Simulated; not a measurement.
# Tl4Ce2Se6, a composed functional: a self-consistent calculation at fixed positions

Program: an electronic-structure code (development build), plane waves with its own PAW datasets. The cell is a known structure type with other elements put in, at an estimated volume. It was generated, and needn't be a real material.

## Input

Lengths are in Å, energies in eV and positions fractional. Keys for the starting density, mixing and convergence are left out.

```yaml
crystal:
  lattice:
    - [8.26151, 0.0, 0.0]
    - [0.0, 3.93218, 0.0]
    - [-1.392605, 0.0, 10.671444]
  atoms:
    - { symbol: Tl, position: [0.06445, 0.25, 0.65805] }
    - { symbol: Tl, position: [0.93555, 0.75, 0.34195] }
    - { symbol: Tl, position: [0.74973, 0.25, 0.00293] }
    - { symbol: Tl, position: [0.25027, 0.75, 0.99707] }
    - { symbol: Ce, position: [0.4096, 0.25, 0.33423] }
    - { symbol: Ce, position: [0.5904, 0.75, 0.66577] }
    - { symbol: Se, position: [0.13036, 0.25, 0.19044] }
    - { symbol: Se, position: [0.86964, 0.75, 0.80956] }
    - { symbol: Se, position: [0.45271, 0.25, 0.78917] }
    - { symbol: Se, position: [0.54729, 0.75, 0.21083] }
    - { symbol: Se, position: [0.69076, 0.25, 0.51355] }
    - { symbol: Se, position: [0.30924, 0.75, 0.48645] }
kpoints:
  mp_grid: { grid: [3, 5, 2], shift: [0.0, 0.0, 0.5] }
magnetization:
  spin_polarized: false
scf:
  occupations: { method: fermi_dirac }
  lower_state_search: standard
hamiltonian:
  pseudopotentials: { kind: paw }
  xc: { exchange: r2scan, correlation: pbe }
total_charge: 1
basis:
  ecutwfc: 500
```

## Result

- Free energy: -91891.9058 eV per cell, -7657.6588 eV per atom (its zero depends on the PAW datasets)
- Energy extrapolated to zero smearing: -91891.8130 eV per cell
- Valence electrons: 171
- k-points at the start of the run: 9
- Spin: not polarised

Electrons near each atom are the smooth valence density's integral over a sphere (radii in Å: Tl 1.40, Ce 1.40, Se 1.40). The spheres may overlap, only waves up to 11 Å⁻¹ are summed, and the values aren't ionic charges.

| Atom | Electrons |
|---|---|
| Tl 1 | 11.10 |
| Tl 2 | 11.10 |
| Tl 3 | 11.11 |
| Tl 4 | 11.11 |
| Ce 5 | 9.45 |
| Ce 6 | 9.45 |
| Se 7 | 15.04 |
| Se 8 | 15.04 |
| Se 9 | 15.11 |
| Se 10 | 15.11 |
| Se 11 | 15.18 |
| Se 12 | 15.18 |

Long-wave Fourier components of the smooth valence density, as its integral over the cell times exp(-iG·r), in electrons:

| h k l | d, Å | Re | Im |
|---|---|---|---|
| 0 0 1 | 10.671 | -11.9 | 0.00 |
| 1 0 0 | 8.192 | -15.1 | 0.00 |
| 1 0 -1 | 6.947 | 23.4 | 0.00 |
| 1 0 1 | 6.127 | -6.86 | 0.00 |
| 0 0 2 | 5.336 | -13.7 | 0.00 |
| 1 0 -2 | 4.762 | 3.23 | 0.00 |
| 1 0 2 | 4.228 | -5.92 | 0.00 |
| 2 0 0 | 4.096 | 0.80 | 0.00 |
| 2 0 -1 | 4.001 | 11.2 | 0.00 |
| 0 1 1 | 3.690 | 6.31 | 0.00 |
| 0 1 -1 | 3.690 | -6.31 | 0.00 |
| 2 0 1 | 3.668 | -18.3 | 0.00 |
| 0 0 3 | 3.557 | -17.6 | 0.00 |
| 1 1 0 | 3.545 | 1.45 | 0.00 |

This state isn't known to be the ground state.
